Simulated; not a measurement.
# Rb2Br2, a composed functional: a self-consistent calculation at fixed positions

Program: an electronic-structure code (development build), plane waves with its own PAW datasets. The cell is strained, with displaced atoms. It was generated, and needn't be a real material.

## Input

Lengths are in Å, energies in eV and positions fractional. Keys for the starting density, mixing and convergence are left out.

```yaml
crystal:
  lattice:
    - [-3.277779, -0.007207, 3.208076]
    - [3.364513, 0.056562, 3.29481]
    - [0.063769, 6.607619, 0.049355]
  atoms:
    - { symbol: Rb, position: [0.984778, 0.014889, 0.989842] }
    - { symbol: Rb, position: [0.524741, 0.464005, 0.489166] }
    - { symbol: Br, position: [0.00356, 0.986539, 0.489898] }
    - { symbol: Br, position: [0.485097, 0.498509, 0.994474] }
kpoints:
  mp_grid: { grid: [4, 4, 3], shift: [0.0, 0.5, 0.0] }
magnetization:
  spin_polarized: false
scf:
  occupations: { method: fermi_dirac, width: 0.0463 }
  lower_state_search: "off"
hamiltonian:
  pseudopotentials: { kind: paw }
  xc:
    exchange: { pbe: { weight: 1.0, kappa: 1.092, mu: 0.115 } }
    correlation: pbesol
basis:
  ecutwfc: 420
```

## Result

- Free energy: -11897.4795 eV per cell, -2974.3699 eV per atom (its zero depends on the PAW datasets)
- Energy extrapolated to zero smearing: -11897.4795 eV per cell
- Valence electrons: 32
- k-points at the start of the run: 24
- Spin: not polarised

Electrons near each atom are the smooth valence density's integral over a sphere (radii in Å: Rb 1.40, Br 1.40). The spheres may overlap, only waves up to 11 Å⁻¹ are summed, and the values aren't ionic charges.

| Atom | Electrons |
|---|---|
| Rb 1 | 7.49 |
| Rb 2 | 7.49 |
| Br 3 | 6.13 |
| Br 4 | 6.13 |

Long-wave Fourier components of the smooth valence density, as its integral over the cell times exp(-iG·r), in electrons:

| h k l | d, Å | Re | Im |
|---|---|---|---|
| 0 0 1 | 6.606 | 0.01 | -0.21 |
| 0 1 0 | 4.707 | 0.11 | -1.61 |
| 1 0 0 | 4.585 | 0.07 | 0.97 |
| 0 1 1 | 3.878 | 2.24 | 0.61 |
| 0 1 -1 | 3.791 | 2.32 | 0.02 |
| 1 0 -1 | 3.772 | 2.34 | -0.90 |
| 1 0 1 | 3.762 | 2.41 | -0.31 |
| 1 -1 0 | 3.320 | 15.9 | -0.94 |
| 0 0 2 | 3.303 | 16.1 | 1.91 |
| 1 1 0 | 3.250 | 15.9 | 0.89 |
| 1 -1 -1 | 2.989 | 0.42 | 2.94 |
| 1 -1 1 | 2.944 | 0.05 | 2.72 |
| 1 1 1 | 2.934 | 0.02 | -0.25 |
| 1 1 -1 | 2.900 | -0.02 | -0.07 |

This state isn't known to be the ground state.
